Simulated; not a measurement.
# O6Yb2Sn, a composed functional: a self-consistent calculation at fixed positions

Program: an electronic-structure code (development build), plane waves with its own PAW datasets. The cell is a slab in vacuum. It was generated, and needn't be a real material.

## Input

Lengths are in Å, energies in eV and positions fractional. Keys for the starting density, mixing and convergence are left out.

```yaml
crystal:
  lattice:
    - [4.201236, 0.0, 0.0]
    - [0.039889, -4.156704, 0.0]
    - [0.0, 0.0, 23.0109967]
  atoms:
    - { symbol: O, position: [0.667166, 0.627196, 0.5535347] }
    - { symbol: O, position: [0.675637, 0.074702, 0.63061139] }
    - { symbol: O, position: [0.1892, 0.095417, 0.55231999] }
    - { symbol: O, position: [0.163134, 0.599976, 0.62892276] }
    - { symbol: O, position: [0.390907, 0.872556, 0.42088029] }
    - { symbol: O, position: [0.886214, 0.365564, 0.42355094] }
    - { symbol: Yb, position: [0.386223, 0.359318, 0.47256766], spin: 1.0 }
    - { symbol: Yb, position: [0.891744, 0.900786, 0.36938861], spin: -1.0 }
    - { symbol: Sn, position: [0.952455, 0.819318, 0.58716155] }
kpoints:
  mp_grid: { grid: [4, 4, 1], shift: [0.5, 0.0, 0.0] }
magnetization:
  spin_polarized: true
scf:
  occupations: { method: fermi_dirac }
hamiltonian:
  pseudopotentials: { kind: paw }
  xc: { exchange: { rpbe: 0.28, pbe: 0.72 }, correlation: pbe }
efield:
  axis: 3
  dipole_correction: true
  amplitude: -0.142
basis:
  ecutwfc: 420
```

## Result

- Free energy: -37020.4966 eV per cell, -4113.3885 eV per atom (its zero depends on the PAW datasets)
- Energy extrapolated to zero smearing: -37020.2682 eV per cell
- Valence electrons: 98
- k-points at the start of the run: 8
- Spin: collinear
- Total spin moment of the cell: about 4.1 μB

Electrons near each atom are the smooth valence density's integral over a sphere (radii in Å: O 0.95, Yb 1.40, Sn 1.40). The spheres may overlap, only waves up to 11 Å⁻¹ are summed, and the values aren't ionic charges. The spin moments are the program's own, from other spheres that don't overlap.

| Atom | Electrons | Spin moment, μB |
|---|---|---|
| O 1 | 5.84 | 0.35 |
| O 2 | 5.39 | 1.02 |
| O 3 | 5.77 | 0.34 |
| O 4 | 5.78 | 0.63 |
| O 5 | 5.60 | 0.06 |
| O 6 | 5.60 | 0.06 |
| Yb 7 | 21.88 | 0.69 |
| Yb 8 | 21.96 | 0.35 |
| Sn 9 | 15.49 | 0.06 |

Long-wave Fourier components of the smooth valence density, as its integral over the cell times exp(-iG·r), in electrons:

| h k l | d, Å | Re | Im |
|---|---|---|---|
| 0 0 1 | 23.011 | -81.5 | -7.17 |
| 0 0 2 | 11.505 | 41.5 | 9.85 |
| 0 0 3 | 7.670 | 0.19 | -7.17 |
| 0 0 4 | 5.753 | -24.1 | 2.19 |
| 0 0 5 | 4.602 | 24.1 | 0.66 |
| 1 0 0 | 4.201 | 9.58 | 2.33 |
| 0 1 0 | 4.157 | 8.76 | 6.79 |
| 1 0 1 | 4.133 | 1.43 | -1.55 |
| 1 0 -1 | 4.133 | -8.72 | 5.05 |
| 0 1 1 | 4.090 | -3.07 | -8.58 |
| 0 1 -1 | 4.090 | -3.32 | 4.85 |
| 1 0 2 | 3.946 | -15.6 | -9.78 |
| 1 0 -2 | 3.946 | -5.25 | -12.6 |
| 0 1 2 | 3.909 | -6.74 | -2.82 |

This state isn't known to be the ground state.
